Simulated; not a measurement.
# BiBa2Sb2, r2SCAN: a self-consistent calculation at fixed positions

Program: an electronic-structure code (development build), plane waves with its own PAW datasets. The cell matches entry 4311687 of the Crystallography Open Database, at 0.980 times its volume per atom.

## Input

Lengths are in Å, energies in eV and positions fractional. Keys for the starting density, mixing and convergence are left out.

```yaml
crystal:
  lattice:
    - [-2.384742, 3.817395, 4.915868]
    - [4.769484, 0.0, 0.0]
    - [2.384742, 3.817395, -4.915868]
  atoms:
    - { symbol: Bi, position: [0.0, 0.0, 0.0] }
    - { symbol: Ba, position: [0.72021, 0.22021, 0.27979] }
    - { symbol: Ba, position: [0.27979, 0.77979, 0.72021] }
    - { symbol: Sb, position: [0.7016, 0.5, 0.7016] }
    - { symbol: Sb, position: [0.2984, 0.5, 0.2984] }
kpoints:
  mp_grid: { grid: [3, 4, 3], shift: [0.0, 0.0, 0.0] }
magnetization:
  spin_polarized: false
scf:
  occupations: { method: gaussian, width: 0.0144 }
  lower_state_search: "off"
hamiltonian:
  pseudopotentials: { kind: paw }
  xc: r2scan
basis:
  ecutwfc: 500
```

## Result

- Free energy: -37343.3086 eV per cell, -7468.6617 eV per atom (its zero depends on the PAW datasets)
- Energy extrapolated to zero smearing: -37343.3082 eV per cell
- Valence electrons: 65
- k-points at the start of the run: 14
- Spin: not polarised

Electrons near each atom are the smooth valence density's integral over a sphere (radii in Å: Bi 1.40, Ba 1.40, Sb 1.40). The spheres may overlap, only waves up to 11 Å⁻¹ are summed, and the values aren't ionic charges.

| Atom | Electrons |
|---|---|
| Bi 1 | 12.82 |
| Ba 2 | 7.37 |
| Ba 3 | 7.37 |
| Sb 4 | 13.14 |
| Sb 5 | 13.14 |

Long-wave Fourier components of the smooth valence density, as its integral over the cell times exp(-iG·r), in electrons:

| h k l | d, Å | Re | Im |
|---|---|---|---|
| 0 0 1 | 6.030 | 2.08 | 0.00 |
| 1 0 0 | 6.030 | 2.08 | 0.00 |
| 1 0 -1 | 4.916 | 23.8 | 0.00 |
| 0 1 0 | 4.291 | -9.94 | 0.00 |
| 1 -1 -1 | 4.291 | -9.94 | 0.00 |
| 0 1 1 | 4.045 | 6.50 | 0.00 |
| 1 -1 0 | 4.045 | 6.50 | 0.00 |
| 1 0 1 | 3.817 | 2.14 | 0.00 |
| 0 1 -1 | 3.123 | 20.5 | 0.00 |
| 1 1 0 | 3.123 | 20.5 | 0.00 |
| 1 -1 -2 | 3.123 | 20.5 | 0.00 |
| 2 -1 -1 | 3.123 | 20.5 | 0.00 |
| 0 0 2 | 3.015 | -13.2 | 0.00 |
| 2 0 0 | 3.015 | -13.2 | 0.00 |

This state isn't known to be the ground state.
